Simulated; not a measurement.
# Re3C6S6, r2SCAN: a self-consistent calculation at fixed positions

Program: an electronic-structure code (development build), plane waves with its own PAW datasets. The cell is a known structure type with other elements put in, at an estimated volume. It was generated, and needn't be a real material.

## Input

Lengths are in Å, energies in eV and positions fractional. Keys for the starting density, mixing and convergence are left out.

```yaml
crystal:
  lattice:
    - [8.416245, 0.0, 0.0]
    - [-4.208118, 7.28868, 0.0]
    - [0.0, 0.0, 3.715552]
  atoms:
    - { symbol: Re, position: [0.5, 0.5, 0.5] }
    - { symbol: Re, position: [0.0, 0.5, 0.5] }
    - { symbol: Re, position: [0.5, 0.0, 0.5] }
    - { symbol: C, position: [0.9108, 0.8216, 0.0] }
    - { symbol: C, position: [0.0892, 0.9108, 0.0] }
    - { symbol: C, position: [0.1784, 0.0892, 0.0] }
    - { symbol: C, position: [0.0892, 0.1784, 0.0] }
    - { symbol: C, position: [0.9108, 0.0892, 0.0] }
    - { symbol: C, position: [0.8216, 0.9108, 0.0] }
    - { symbol: S, position: [0.79572, 0.59144, 0.0] }
    - { symbol: S, position: [0.20428, 0.79572, 0.0] }
    - { symbol: S, position: [0.40856, 0.20428, 0.0] }
    - { symbol: S, position: [0.20428, 0.40856, 0.0] }
    - { symbol: S, position: [0.79572, 0.20428, 0.0] }
    - { symbol: S, position: [0.59144, 0.79572, 0.0] }
kpoints:
  mp_grid: { grid: [3, 3, 5], shift: [0.0, 0.0, 0.5] }
magnetization:
  spin_polarized: false
scf:
  occupations: { method: fermi_dirac }
  lower_state_search: "off"
hamiltonian:
  pseudopotentials: { kind: paw }
  xc: r2scan
total_charge: -1
basis:
  ecutwfc: 500
```

## Result

- Free energy: -39560.0340 eV per cell, -2637.3356 eV per atom (its zero depends on the PAW datasets)
- Energy extrapolated to zero smearing: -39559.8301 eV per cell
- Valence electrons: 106
- k-points at the start of the run: 9
- Spin: not polarised

Electrons near each atom are the smooth valence density's integral over a sphere (radii in Å: Re 1.40, C 1.06, S 1.32). The spheres may overlap, only waves up to 11 Å⁻¹ are summed, and the values aren't ionic charges.

| Atom | Electrons |
|---|---|
| Re 1 | 13.17 |
| Re 2 | 13.17 |
| Re 3 | 13.17 |
| C 4 | 5.22 |
| C 5 | 5.22 |
| C 6 | 5.22 |
| C 7 | 5.22 |
| C 8 | 5.22 |
| C 9 | 5.22 |
| S 10 | 5.70 |
| S 11 | 5.70 |
| S 12 | 5.70 |
| S 13 | 5.70 |
| S 14 | 5.70 |
| S 15 | 5.70 |

Long-wave Fourier components of the smooth valence density, as its integral over the cell times exp(-iG·r), in electrons:

| h k l | d, Å | Re | Im |
|---|---|---|---|
| 1 0 0 | 7.289 | -0.85 | 0.00 |
| 0 1 0 | 7.289 | -0.85 | 0.00 |
| 1 -1 0 | 7.289 | -0.85 | 0.00 |
| 1 1 0 | 4.208 | -10.2 | 0.00 |
| 1 -2 0 | 4.208 | -10.2 | 0.00 |
| 2 -1 0 | 4.208 | -10.2 | 0.00 |
| 0 0 1 | 3.716 | 7.13 | 0.00 |
| 2 0 0 | 3.644 | 22.3 | 0.00 |
| 0 2 0 | 3.644 | 22.3 | 0.00 |
| 2 -2 0 | 3.644 | 22.3 | 0.00 |
| 0 1 1 | 3.310 | 18.4 | 0.00 |
| 0 1 -1 | 3.310 | 18.4 | 0.00 |
| 1 0 1 | 3.310 | 18.4 | 0.00 |
| 1 0 -1 | 3.310 | 18.4 | 0.00 |

This state isn't known to be the ground state.
